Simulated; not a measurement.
# PbCsBr3, r2SCAN: a self-consistent calculation at fixed positions

Program: an electronic-structure code (development build), plane waves with its own PAW datasets. The cell is strained, with displaced atoms. It was generated, and needn't be a real material.

## Input

Lengths are in Å, energies in eV and positions fractional. Keys for the starting density, mixing and convergence are left out.

```yaml
crystal:
  lattice:
    - [5.353244, 0.071712, 0.160108]
    - [0.071712, 5.619958, -0.078456]
    - [0.160108, -0.078456, 5.748463]
  atoms:
    - { symbol: Pb, position: [0.456142, 0.504546, 0.502033] }
    - { symbol: Cs, position: [0.989267, 0.0444, 0.012211] }
    - { symbol: Br, position: [0.999279, 0.491782, 0.464285] }
    - { symbol: Br, position: [0.480982, 0.000713, 0.500982] }
    - { symbol: Br, position: [0.512346, 0.47663, 0.998015] }
kpoints:
  mp_grid: { grid: [4, 3, 3], shift: [0.5, 0.5, 0.0] }
magnetization:
  spin_polarized: false
scf:
  occupations: { method: fermi_dirac, width: 0.0126 }
  lower_state_search: "off"
hamiltonian:
  pseudopotentials: { kind: paw }
  xc: r2scan
basis:
  ecutwfc: 500
```

## Result

- Free energy: -25991.7082 eV per cell, -5198.3416 eV per atom (its zero depends on the PAW datasets)
- Energy extrapolated to zero smearing: -25991.7082 eV per cell
- Valence electrons: 44
- k-points at the start of the run: 18
- Spin: not polarised

Electrons near each atom are the smooth valence density's integral over a sphere (radii in Å: Pb 1.40, Cs 1.40, Br 1.40). The spheres may overlap, only waves up to 11 Å⁻¹ are summed, and the values aren't ionic charges.

| Atom | Electrons |
|---|---|
| Pb 1 | 12.07 |
| Cs 2 | 6.68 |
| Br 3 | 6.26 |
| Br 4 | 6.17 |
| Br 5 | 6.14 |

Long-wave Fourier components of the smooth valence density, as its integral over the cell times exp(-iG·r), in electrons:

| h k l | d, Å | Re | Im |
|---|---|---|---|
| 0 0 1 | 5.739 | -10.5 | -1.49 |
| 0 1 0 | 5.617 | -10.7 | -2.54 |
| 1 0 0 | 5.345 | -9.94 | -2.76 |
| 0 1 -1 | 4.073 | 9.72 | -2.46 |
| 1 0 1 | 4.030 | 9.55 | 2.18 |
| 0 1 1 | 3.958 | 9.25 | -1.47 |
| 1 1 0 | 3.926 | 9.24 | 0.86 |
| 1 -1 0 | 3.820 | 8.68 | 2.98 |
| 1 0 -1 | 3.803 | 9.06 | 4.99 |
| 1 1 1 | 3.275 | 5.41 | -1.28 |
| 1 -1 1 | 3.274 | 5.55 | -1.10 |
| 1 1 -1 | 3.207 | 5.32 | -2.45 |
| 1 -1 -1 | 3.094 | 4.48 | -2.24 |
| 0 0 2 | 2.870 | 17.6 | 0.57 |

This state isn't known to be the ground state.
